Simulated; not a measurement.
# F12I2P2, PBE: a self-consistent calculation at fixed positions

Program: an electronic-structure code (development build), plane waves with its own PAW datasets. The cell is a known structure type with other elements put in, then strained and with its atoms displaced. It was generated, and needn't be a real material.

## Input

Lengths are in Å, energies in eV and positions fractional. Keys for the starting density, mixing and convergence are left out.

```yaml
crystal:
  lattice:
    - [7.668065, 0.051011, 0.058847]
    - [0.051011, 7.708638, -0.015883]
    - [0.036096, -0.009743, 4.692514]
  atoms:
    - { symbol: F, position: [0.179024, 0.681249, 0.146893] }
    - { symbol: F, position: [0.682335, 0.815839, 0.843236] }
    - { symbol: F, position: [0.809377, 0.310601, 0.139175] }
    - { symbol: F, position: [0.289363, 0.187955, 0.875601] }
    - { symbol: I, position: [0.015099, 0.51589, 0.16656] }
    - { symbol: I, position: [0.514543, 0.992398, 0.813205] }
    - { symbol: P, position: [0.979231, 0.993209, 0.516034] }
    - { symbol: P, position: [0.492945, 0.508399, 0.477619] }
    - { symbol: F, position: [0.351054, 0.55803, 0.712039] }
    - { symbol: F, position: [0.576964, 0.664092, 0.263699] }
    - { symbol: F, position: [0.650502, 0.426977, 0.663788] }
    - { symbol: F, position: [0.448569, 0.352787, 0.296031] }
    - { symbol: F, position: [0.825304, 0.931849, 0.280867] }
    - { symbol: F, position: [0.080744, 0.847171, 0.71544] }
    - { symbol: F, position: [0.170164, 0.075529, 0.290991] }
    - { symbol: F, position: [0.930223, 0.154547, 0.732482] }
kpoints:
  mp_grid: { grid: [3, 3, 4], shift: [0.5, 0.5, 0.5] }
magnetization:
  spin_polarized: false
scf:
  occupations: { method: fermi_dirac }
  lower_state_search: "off"
hamiltonian:
  pseudopotentials: { kind: paw }
  xc: pbe
basis:
  ecutwfc: 420
```

## Result

- Free energy: -26228.8353 eV per cell, -1639.3022 eV per atom (its zero depends on the PAW datasets)
- Energy extrapolated to zero smearing: -26228.6767 eV per cell
- Valence electrons: 128
- k-points at the start of the run: 18
- Spin: not polarised

Electrons near each atom are the smooth valence density's integral over a sphere (radii in Å: F 0.96, I 1.40, P 1.39). The spheres may overlap, only waves up to 11 Å⁻¹ are summed, and the values aren't ionic charges.

| Atom | Electrons |
|---|---|
| F 1 | 6.81 |
| F 2 | 6.76 |
| F 3 | 6.62 |
| F 4 | 6.60 |
| I 5 | 15.35 |
| I 6 | 15.20 |
| P 7 | 6.60 |
| P 8 | 8.64 |
| F 9 | 6.74 |
| F 10 | 6.65 |
| F 11 | 6.72 |
| F 12 | 6.79 |
| F 13 | 6.66 |
| F 14 | 6.69 |
| F 15 | 6.56 |
| F 16 | 6.69 |

Long-wave Fourier components of the smooth valence density, as its integral over the cell times exp(-iG·r), in electrons:

| h k l | d, Å | Re | Im |
|---|---|---|---|
| 0 1 0 | 7.708 | 0.13 | 1.69 |
| 1 0 0 | 7.667 | -0.92 | 0.77 |
| 1 1 0 | 5.472 | -0.42 | 2.82 |
| 1 -1 0 | 5.400 | 0.51 | 2.98 |
| 0 0 1 | 4.692 | 10.4 | -0.24 |
| 1 0 1 | 4.030 | 3.16 | -20.5 |
| 0 1 -1 | 4.016 | -0.10 | -21.6 |
| 0 1 1 | 4.000 | 1.00 | 23.1 |
| 1 0 -1 | 3.975 | 4.14 | 17.2 |
| 0 2 0 | 3.854 | 18.1 | -0.56 |
| 2 0 0 | 3.833 | 14.8 | -7.89 |
| 1 1 1 | 3.576 | -20.5 | 0.65 |
| 1 -1 1 | 3.566 | -23.7 | 3.50 |
| 1 1 -1 | 3.548 | -24.0 | -0.26 |

This state isn't known to be the ground state.
